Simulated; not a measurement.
# CoI2, LDA +U with spin-orbit coupling: a self-consistent calculation at fixed positions

Program: an electronic-structure code (development build), plane waves with its own PAW datasets. The cell is strained, with displaced atoms. It was generated, and needn't be a real material.

## Input

Lengths are in Å, energies in eV and positions fractional. Keys for the starting density, mixing and convergence are left out.

```yaml
crystal:
  lattice:
    - [1.934741, 3.471855, 0.007886]
    - [-2.060773, 3.54462, 0.006589]
    - [0.002179, 0.014034, 6.467431]
  atoms:
    - { symbol: Co, position: [0.023341, 0.953672, 0.011625], spin: 3, spin_axis: [0.00034, 0.00217, 1.0] }
    - { symbol: I, position: [0.274304, 0.314389, 0.222149] }
    - { symbol: I, position: [0.645417, 0.678262, 0.744618] }
kpoints:
  mp_grid: { grid: [5, 5, 3], shift: [0.5, 0.0, 0.0] }
magnetization:
  noncollinear: true
  spin_orbit: true
scf:
  occupations: { method: fermi_dirac }
hamiltonian:
  pseudopotentials: { kind: paw_fr }
  xc: lda
  hubbard:
    projectors: all-electron-ortho-atomic
    sites: [{ species: Co, l: d, u_eff: 6.64 }]
basis:
  ecutwfc: 420
```

## Result

- Free energy: -19778.1782 eV per cell, -6592.7261 eV per atom (its zero depends on the PAW datasets)
- Energy extrapolated to zero smearing: -19778.1780 eV per cell
- Valence electrons: 51
- k-points at the start of the run: 75
- Spin: spinor wavefunctions
- Total spin moment of the cell: about (-1.6, 2.5, 0.6) μB

Electrons near each atom are the smooth valence density's integral over a sphere (radii in Å: Co 1.39, I 1.40). The spheres may overlap, only waves up to 11 Å⁻¹ are summed, and the values aren't ionic charges. The spin moments are the program's own, under a smooth weight round each atom that overlaps its neighbours', so an atom can show some of a neighbour's spin and they needn't add up to the total.

| Atom | Electrons | Spin moment (x, y, z), μB |
|---|---|---|
| Co 1 | 16.06 | -1.29, 2.03, 0.49 |
| I 2 | 15.19 | -0.05, 0.07, 0.02 |
| I 3 | 15.11 | -0.05, 0.08, 0.02 |

Eigenvalues of the Hubbard occupation matrices (spin and orbital together):

- Co 1 3d: 0.03 0.15 0.24 0.99 0.99 1.00 1.00 1.00 1.00 1.00

Long-wave Fourier components of the smooth valence density, as the integral over the cell of the density times exp(-iG·r), in electrons:

| h k l | d, Å | Re | Im |
|---|---|---|---|
| 0 0 1 | 6.467 | 17.7 | -0.86 |
| 0 1 0 | 3.526 | 3.28 | 3.60 |
| 1 1 0 | 3.506 | -1.64 | -2.27 |
| 1 0 0 | 3.418 | 4.50 | -4.14 |
| 0 0 2 | 3.234 | -8.06 | -6.30 |
| 0 1 1 | 3.097 | -7.05 | 0.27 |
| 0 1 -1 | 3.094 | 29.9 | 3.03 |
| 1 1 1 | 3.088 | 25.8 | 6.19 |
| 1 1 -1 | 3.077 | -3.77 | -0.07 |
| 1 0 1 | 3.025 | -5.85 | -9.49 |
| 1 0 -1 | 3.018 | 30.3 | 1.74 |
| 0 1 2 | 2.385 | 15.1 | 2.61 |
| 1 1 2 | 2.382 | 21.8 | 5.70 |
| 0 1 -2 | 2.381 | 18.4 | 3.07 |

This state isn't known to be the ground state.
